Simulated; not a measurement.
# Se8Ni4S, r2SCAN: a self-consistent calculation at fixed positions

Program: an electronic-structure code (development build), plane waves with its own PAW datasets. The cell is a crystal's, with a point defect. It was generated, and needn't be a real material.

## Input

Lengths are in Å, energies in eV and positions fractional. Keys for the starting density, mixing and convergence are left out.

```yaml
crystal:
  lattice:
    - [5.836933, -0.017917, -0.078716]
    - [-0.017917, 5.843369, -0.05092]
    - [-0.078716, -0.05092, 5.757397]
  atoms:
    - { symbol: Se, position: [0.598666, 0.600149, 0.629433] }
    - { symbol: Se, position: [0.384683, 0.392114, 0.12615] }
    - { symbol: Se, position: [0.883003, 0.618005, 0.11726] }
    - { symbol: Se, position: [0.112329, 0.383695, 0.625956] }
    - { symbol: Se, position: [0.376948, 0.637282, 0.37958] }
    - { symbol: Se, position: [0.602304, 0.348435, 0.875082] }
    - { symbol: Se, position: [0.123495, 0.65273, 0.866122] }
    - { symbol: Se, position: [0.879834, 0.351433, 0.396139] }
    - { symbol: Ni, position: [0.026493, 0.240444, 0.995113] }
    - { symbol: Ni, position: [0.000142, 0.740024, 0.489783] }
    - { symbol: Ni, position: [0.516482, 0.250197, 0.511837] }
    - { symbol: Ni, position: [0.508435, 0.728805, 0.019268] }
    - { symbol: S, position: [0.701182, 0.025082, 0.199119] }
kpoints:
  mp_grid: { grid: [3, 3, 3], shift: [0.5, 0.0, 0.5] }
magnetization:
  spin_polarized: false
scf:
  occupations: { method: methfessel_paxton, width: 0.0294 }
  lower_state_search: "off"
hamiltonian:
  pseudopotentials: { kind: paw }
  xc: r2scan
basis:
  ecutwfc: 500
```

## Result

- Free energy: -68082.9891 eV per cell, -5237.1530 eV per atom (its zero depends on the PAW datasets)
- Energy extrapolated to zero smearing: -68082.9893 eV per cell
- Valence electrons: 206
- k-points at the start of the run: 14
- Spin: not polarised

Electrons near each atom are the smooth valence density's integral over a sphere (radii in Å: Se 1.40, Ni 1.38, S 1.32). The spheres may overlap, only waves up to 11 Å⁻¹ are summed, and the values aren't ionic charges.

| Atom | Electrons |
|---|---|
| Se 1 | 16.58 |
| Se 2 | 16.57 |
| Se 3 | 16.00 |
| Se 4 | 16.61 |
| Se 5 | 16.53 |
| Se 6 | 16.42 |
| Se 7 | 16.13 |
| Se 8 | 16.43 |
| Ni 9 | 17.81 |
| Ni 10 | 18.01 |
| Ni 11 | 18.28 |
| Ni 12 | 18.43 |
| S 13 | 5.49 |

Long-wave Fourier components of the smooth valence density, as its integral over the cell times exp(-iG·r), in electrons:

| h k l | d, Å | Re | Im |
|---|---|---|---|
| 0 1 0 | 5.843 | -74.9 | -1.90 |
| 1 0 0 | 5.835 | -3.48 | 1.97 |
| 0 0 1 | 5.755 | 0.12 | -2.85 |
| 1 0 -1 | 4.154 | -6.09 | -3.37 |
| 1 -1 0 | 4.142 | -1.69 | 3.50 |
| 0 1 -1 | 4.137 | -1.71 | 6.39 |
| 1 1 0 | 4.115 | 8.75 | 6.73 |
| 0 1 1 | 4.064 | 7.42 | -2.58 |
| 1 0 1 | 4.043 | 2.34 | -0.76 |
| 1 1 -1 | 3.399 | -2.36 | -22.0 |
| 1 -1 -1 | 3.373 | 2.65 | 21.9 |
| 1 -1 1 | 3.351 | 17.5 | 21.0 |
| 1 1 1 | 3.299 | -4.06 | -18.5 |
| 0 2 0 | 2.921 | -55.2 | -7.57 |

This state isn't known to be the ground state.
